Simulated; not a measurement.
# Au2Cl4, PBE: a self-consistent calculation at fixed positions

Program: an electronic-structure code (development build), plane waves with its own PAW datasets. The cell is a known structure type with other elements put in, then strained and with its atoms displaced. It was generated, and needn't be a real material.

## Input

Lengths are in Å, energies in eV and positions fractional. Keys for the starting density, mixing and convergence are left out.

```yaml
crystal:
  lattice:
    - [3.931617, -0.003376, 0.000598]
    - [-0.002959, 3.461817, -0.002599]
    - [0.001725, -0.008559, 11.402639]
  atoms:
    - { symbol: Au, position: [0.955657, 0.476022, 0.001718] }
    - { symbol: Au, position: [0.491859, 0.968666, 0.489004] }
    - { symbol: Cl, position: [0.20915, 0.971777, 0.125359] }
    - { symbol: Cl, position: [0.325535, 0.477873, 0.642794] }
    - { symbol: Cl, position: [0.666666, 0.462542, 0.360443] }
    - { symbol: Cl, position: [0.815761, 0.99784, 0.864988] }
kpoints:
  mp_grid: { grid: [5, 5, 2], shift: [0.5, 0.0, 0.0] }
magnetization:
  spin_polarized: false
scf:
  occupations: { method: fermi_dirac }
  lower_state_search: "off"
hamiltonian:
  pseudopotentials: { kind: paw }
  xc: pbe
basis:
  ecutwfc: 420
```

## Result

- Free energy: -30617.5820 eV per cell, -5102.9303 eV per atom (its zero depends on the PAW datasets)
- Energy extrapolated to zero smearing: -30617.4947 eV per cell
- Valence electrons: 66
- k-points at the start of the run: 26
- Spin: not polarised

Electrons near each atom are the smooth valence density's integral over a sphere (radii in Å: Au 1.40, Cl 1.28). The spheres may overlap, only waves up to 11 Å⁻¹ are summed, and the values aren't ionic charges.

| Atom | Electrons |
|---|---|
| Au 1 | 17.82 |
| Au 2 | 17.76 |
| Cl 3 | 6.19 |
| Cl 4 | 6.12 |
| Cl 5 | 6.24 |
| Cl 6 | 6.22 |

Long-wave Fourier components of the smooth valence density, as its integral over the cell times exp(-iG·r), in electrons:

| h k l | d, Å | Re | Im |
|---|---|---|---|
| 0 0 1 | 11.403 | 0.72 | -1.08 |
| 0 0 2 | 5.701 | 29.4 | 1.87 |
| 1 0 0 | 3.932 | -1.91 | 2.75 |
| 0 0 3 | 3.801 | 1.38 | -4.13 |
| 1 0 1 | 3.717 | 31.1 | 5.50 |
| 1 0 -1 | 3.716 | 31.3 | 2.65 |
| 0 1 0 | 3.462 | -0.02 | -0.17 |
| 0 1 -1 | 3.314 | -14.9 | -2.28 |
| 0 1 1 | 3.311 | -14.2 | -3.52 |
| 1 0 2 | 3.237 | -13.2 | 0.92 |
| 1 0 -2 | 3.236 | 13.6 | 4.13 |
| 0 1 -2 | 2.961 | 0.19 | -1.14 |
| 0 1 2 | 2.957 | 1.24 | 2.63 |
| 0 0 4 | 2.851 | 9.63 | 2.07 |

This state isn't known to be the ground state.
